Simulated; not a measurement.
# C2PtRb2P, PBE: a self-consistent calculation at fixed positions

Program: an electronic-structure code (development build), plane waves with its own PAW datasets. The cell is a crystal's, with a point defect. It was generated, and needn't be a real material.

## Input

Lengths are in Å, energies in eV and positions fractional. Keys for the starting density, mixing and convergence are left out.

```yaml
crystal:
  lattice:
    - [5.679261, -0.001465, 0.042977]
    - [-2.840899, 4.960385, -0.038476]
    - [0.041822, -0.019089, 5.578559]
  atoms:
    - { symbol: C, position: [0.010748, 0.009022, 0.365893] }
    - { symbol: C, position: [0.032074, 0.02178, 0.638635] }
    - { symbol: Pt, position: [0.009923, 0.01266, 0.967945] }
    - { symbol: Rb, position: [0.315988, 0.667832, 0.302502] }
    - { symbol: Rb, position: [0.670133, 0.323123, 0.726906] }
    - { symbol: P, position: [0.317527, 0.175262, 0.249707] }
kpoints:
  mp_grid: { grid: [4, 4, 3], shift: [0.5, 0.5, 0.5] }
magnetization:
  spin_polarized: false
scf:
  occupations: { method: fermi_dirac }
  lower_state_search: "off"
hamiltonian:
  pseudopotentials: { kind: paw }
  xc: pbe
basis:
  ecutwfc: 420
```

## Result

- Free energy: -20312.1730 eV per cell, -3385.3622 eV per atom (its zero depends on the PAW datasets)
- Energy extrapolated to zero smearing: -20312.1268 eV per cell
- Valence electrons: 49
- k-points at the start of the run: 24
- Spin: not polarised

Electrons near each atom are the smooth valence density's integral over a sphere (radii in Å: C 1.06, Pt 1.40, Rb 1.40, P 1.39). The spheres may overlap, only waves up to 11 Å⁻¹ are summed, and the values aren't ionic charges.

| Atom | Electrons |
|---|---|
| C 1 | 4.13 |
| C 2 | 3.94 |
| Pt 3 | 17.37 |
| Rb 4 | 7.52 |
| Rb 5 | 7.48 |
| P 6 | 5.46 |

Long-wave Fourier components of the smooth valence density, as its integral over the cell times exp(-iG·r), in electrons:

| h k l | d, Å | Re | Im |
|---|---|---|---|
| 0 0 1 | 5.578 | 7.50 | -0.30 |
| 0 1 0 | 4.960 | 16.9 | -5.09 |
| 1 -1 0 | 4.929 | 16.1 | -2.81 |
| 1 0 0 | 4.927 | 14.1 | -5.06 |
| 1 -1 1 | 3.724 | 16.7 | 0.65 |
| 0 1 -1 | 3.719 | 3.00 | -3.02 |
| 1 0 1 | 3.711 | -1.10 | 3.81 |
| 0 1 1 | 3.694 | 17.0 | 0.17 |
| 1 0 -1 | 3.675 | 20.7 | -2.64 |
| 1 -1 -1 | 3.664 | 4.03 | -1.37 |
| 1 -2 0 | 2.858 | 23.7 | 1.46 |
| 1 1 0 | 2.857 | 20.4 | -1.89 |
| 2 -1 0 | 2.839 | 20.4 | -1.09 |
| 0 0 2 | 2.789 | 0.45 | 5.43 |

This state isn't known to be the ground state.
